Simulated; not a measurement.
# Si6Dy, PBE: a self-consistent calculation at fixed positions

Program: an electronic-structure code (development build), plane waves with its own PAW datasets. The system is an isolated atom, molecule or cluster in a periodic box.

## Input

Lengths are in Å, energies in eV and positions fractional. Keys for the starting density, mixing and convergence are left out.

```yaml
crystal:
  lattice:
    - [13.686047, 0.0, 0.0]
    - [0.0, 14.049181, 0.0]
    - [0.0, 0.0, 13.519871]
  atoms:
    - { symbol: Si, position: [0.409509688, 0.569757577, 0.684658627] }
    - { symbol: Si, position: [0.544446675, 0.696539282, 0.442549675] }
    - { symbol: Si, position: [0.311512487, 0.515382891, 0.394806782] }
    - { symbol: Si, position: [0.688487513, 0.482934025, 0.604948932] }
    - { symbol: Si, position: [0.454027257, 0.303460718, 0.556129067] }
    - { symbol: Si, position: [0.591501718, 0.428690508, 0.315341373] }
    - { symbol: Dy, position: [0.499915317, 0.498581928, 0.499421119], spin: 5 }
kpoints:
  mp_grid: { grid: [1, 1, 1], shift: [0.0, 0.0, 0.0] }
magnetization:
  spin_polarized: true
scf:
  occupations: { method: gaussian, width: 0.0103 }
hamiltonian:
  pseudopotentials: { kind: paw }
  xc: pbe
basis:
  ecutwfc: 420
```

## Result

- Free energy: -14400.6704 eV per cell, -2057.2386 eV per atom (its zero depends on the PAW datasets)
- Energy extrapolated to zero smearing: -14400.6704 eV per cell
- Valence electrons: 44
- k-points at the start of the run: 1
- Spin: collinear
- Total spin moment of the cell: about 8.0 μB

Electrons near each atom are the smooth valence density's integral over a sphere (radii in Å: Si 1.40, Dy 1.40). The spheres may overlap, only waves up to 11 Å⁻¹ are summed, and the values aren't ionic charges. The spin moments are the program's own, from other spheres that don't overlap.

| Atom | Electrons | Spin moment, μB |
|---|---|---|
| Si 1 | 2.59 | 0.40 |
| Si 2 | 2.60 | -0.03 |
| Si 3 | 2.59 | 0.33 |
| Si 4 | 2.59 | 0.35 |
| Si 5 | 2.61 | 0.00 |
| Si 6 | 2.59 | 0.43 |
| Dy 7 | 17.81 | 5.05 |

Long-wave Fourier components of the smooth valence density, as its integral over the cell times exp(-iG·r), in electrons:

| h k l | d, Å | Re | Im |
|---|---|---|---|
| 0 1 0 | 14.049 | -36.2 | -0.25 |
| 1 0 0 | 13.686 | -35.7 | -0.03 |
| 0 0 1 | 13.520 | -35.3 | -0.10 |
| 1 1 0 | 9.803 | 29.6 | 0.21 |
| 1 -1 0 | 9.803 | 28.7 | -0.18 |
| 0 1 1 | 9.742 | 29.1 | 0.29 |
| 0 1 -1 | 9.742 | 29.1 | 0.15 |
| 1 0 1 | 9.618 | 29.8 | 0.12 |
| 1 0 -1 | 9.618 | 29.4 | -0.05 |
| 1 1 1 | 7.936 | -23.3 | -0.27 |
| 1 1 -1 | 7.936 | -24.3 | -0.14 |
| 1 -1 1 | 7.936 | -24.2 | 0.11 |
| 1 -1 -1 | 7.936 | -25.4 | 0.22 |
| 0 2 0 | 7.025 | 23.1 | 0.42 |

A later search on this cell and these settings reached a state 11 meV per atom lower, so the state above isn't the ground state.
